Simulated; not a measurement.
# Ca2IP, a composed functional: a self-consistent calculation at fixed positions

Program: an electronic-structure code (development build), plane waves with its own PAW datasets. The cell is strained, with displaced atoms. It was generated, and needn't be a real material.

## Input

Lengths are in Å, energies in eV and positions fractional. Keys for the starting density, mixing and convergence are left out.

```yaml
crystal:
  lattice:
    - [4.15287, 0.05594, 0.021608]
    - [-2.02799, 3.632689, -0.064345]
    - [-2.023204, 1.086149, 7.373677]
  atoms:
    - { symbol: Ca, position: [0.183142, 0.753805, 0.686818] }
    - { symbol: Ca, position: [0.791023, 0.238174, 0.303944] }
    - { symbol: I, position: [0.016703, 0.030272, 0.982657] }
    - { symbol: P, position: [0.370646, 0.439758, 0.52008] }
kpoints:
  mp_grid: { grid: [3, 3, 2], shift: [0, 0, 0] }
magnetization:
  spin_polarized: false
scf:
  occupations: { method: cold, width: 0.0178 }
hamiltonian:
  pseudopotentials: { kind: paw }
  xc:
    exchange: hjs_pbesol
    correlation: pbesol
    exx: { coeff: 0.288, omega: 0.165 }
basis:
  ecutwfc: 420
```

## Result

The hybrid ran on the mesh above. Its free energy and density were then corrected to a 5×5×3 mesh, by adding the change that a PBEsol run showed between the two meshes.

- Free energy: -11818.8837 eV per cell, -2954.7209 eV per atom (its zero depends on the PAW datasets)
- Valence electrons: 42
- k-points at the start of the run: 10
- Spin: not polarised

Electrons near each atom are the smooth valence density's integral over a sphere (radii in Å: Ca 1.40, I 1.40, P 1.39). The spheres may overlap, only waves up to 11 Å⁻¹ are summed, and the values aren't ionic charges.

| Atom | Electrons |
|---|---|
| Ca 1 | 8.57 |
| Ca 2 | 8.48 |
| I 3 | 15.18 |
| P 4 | 4.70 |

Long-wave Fourier components of the smooth valence density, as the integral over the cell of the density times exp(-iG·r), in electrons:

| h k l | d, Å | Re | Im |
|---|---|---|---|
| 0 0 1 | 7.400 | 4.53 | 2.09 |
| 0 0 2 | 3.700 | 4.72 | 1.31 |
| 0 1 0 | 3.627 | 9.61 | -3.23 |
| 1 0 0 | 3.602 | 14.0 | -2.93 |
| 1 -1 -1 | 3.512 | 9.03 | -1.68 |
| 1 0 -1 | 3.475 | 0.14 | -1.01 |
| 0 1 1 | 3.445 | 1.89 | -0.94 |
| 1 -1 0 | 3.422 | 2.00 | 1.37 |
| 0 1 -1 | 3.096 | 22.2 | -2.08 |
| 1 0 1 | 3.044 | 20.2 | 2.33 |
| 1 -1 -2 | 2.971 | 21.8 | -0.13 |
| 1 0 -2 | 2.828 | 12.5 | -4.34 |
| 1 -1 1 | 2.815 | 15.2 | 1.96 |
| 0 1 2 | 2.784 | 14.6 | 0.58 |

This state isn't known to be the ground state.
